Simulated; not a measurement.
# Ge2Cu4Si2S8, r2SCAN: a self-consistent calculation at fixed positions

Program: an electronic-structure code (development build), plane waves with its own PAW datasets. The cell is a slab in vacuum. It was generated, and needn't be a real material.

## Input

Lengths are in Å, energies in eV and positions fractional. Keys for the starting density, mixing and convergence are left out.

```yaml
crystal:
  lattice:
    - [6.632372, 0.0, 0.0]
    - [-0.110901, -7.677137, 0.0]
    - [0.0, 0.0, 21.11091798]
  atoms:
    - { symbol: Ge, position: [0.64088, 0.999259, 0.40638887] }
    - { symbol: Ge, position: [0.330697, 0.483239, 0.55390973] }
    - { symbol: Cu, position: [0.188571, 0.234352, 0.42093533] }
    - { symbol: Cu, position: [0.810897, 0.2335, 0.54533359] }
    - { symbol: Cu, position: [0.133414, 0.756907, 0.41218991] }
    - { symbol: Cu, position: [0.80265, 0.721606, 0.54327465] }
    - { symbol: Si, position: [0.348298, 0.97411, 0.54941248] }
    - { symbol: Si, position: [0.684886, 0.515549, 0.40263526] }
    - { symbol: S, position: [0.155087, 0.211721, 0.59421206] }
    - { symbol: S, position: [0.822421, 0.286042, 0.45010004] }
    - { symbol: S, position: [0.14924, 0.751117, 0.59673278] }
    - { symbol: S, position: [0.815092, 0.682261, 0.4439232] }
    - { symbol: S, position: [0.30135, 0.987414, 0.45028351] }
    - { symbol: S, position: [0.645141, 0.493515, 0.59736474] }
    - { symbol: S, position: [0.61881, 0.967852, 0.56785702] }
    - { symbol: S, position: [0.329379, 0.475745, 0.44697218] }
kpoints:
  mp_grid: { grid: [3, 3, 1], shift: [0.5, 0.5, 0.0] }
magnetization:
  spin_polarized: false
scf:
  occupations: { method: fermi_dirac }
  lower_state_search: "off"
hamiltonian:
  pseudopotentials: { kind: paw }
  xc: r2scan
efield:
  axis: 3
  dipole_correction: true
basis:
  ecutwfc: 500
```

## Result

- Free energy: -43654.1606 eV per cell, -2728.3850 eV per atom (its zero depends on the PAW datasets)
- Energy extrapolated to zero smearing: -43654.1215 eV per cell
- Valence electrons: 160
- k-points at the start of the run: 5
- Spin: not polarised

Electrons near each atom are the smooth valence density's integral over a sphere (radii in Å: Ge 1.40, Cu 1.40, Si 1.40, S 1.32). The spheres may overlap, only waves up to 11 Å⁻¹ are summed, and the values aren't ionic charges.

| Atom | Electrons |
|---|---|
| Ge 1 | 12.48 |
| Ge 2 | 12.88 |
| Cu 3 | 18.72 |
| Cu 4 | 18.67 |
| Cu 5 | 18.42 |
| Cu 6 | 18.74 |
| Si 7 | 4.12 |
| Si 8 | 4.06 |
| S 9 | 5.20 |
| S 10 | 5.58 |
| S 11 | 5.19 |
| S 12 | 5.97 |
| S 13 | 5.69 |
| S 14 | 5.29 |
| S 15 | 5.73 |
| S 16 | 5.47 |

Long-wave Fourier components of the smooth valence density, as its integral over the cell times exp(-iG·r), in electrons:

| h k l | d, Å | Re | Im |
|---|---|---|---|
| 0 0 1 | 21.111 | -143 | -7.65 |
| 0 0 2 | 10.556 | 96.9 | 11.4 |
| 0 1 0 | 7.677 | -1.10 | -0.37 |
| 0 1 1 | 7.215 | 2.93 | -8.08 |
| 0 1 -1 | 7.215 | 0.68 | 10.0 |
| 0 0 3 | 7.037 | -38.5 | -8.58 |
| 1 0 0 | 6.632 | 13.0 | 2.12 |
| 1 0 1 | 6.327 | -23.4 | -7.22 |
| 1 0 -1 | 6.327 | -0.55 | -0.13 |
| 0 1 2 | 6.209 | -5.18 | 13.0 |
| 0 1 -2 | 6.209 | -2.27 | -17.7 |
| 1 0 2 | 5.615 | 30.7 | 14.3 |
| 1 0 -2 | 5.615 | -12.9 | 1.52 |
| 0 0 4 | 5.278 | -15.1 | -1.13 |

This state isn't known to be the ground state.
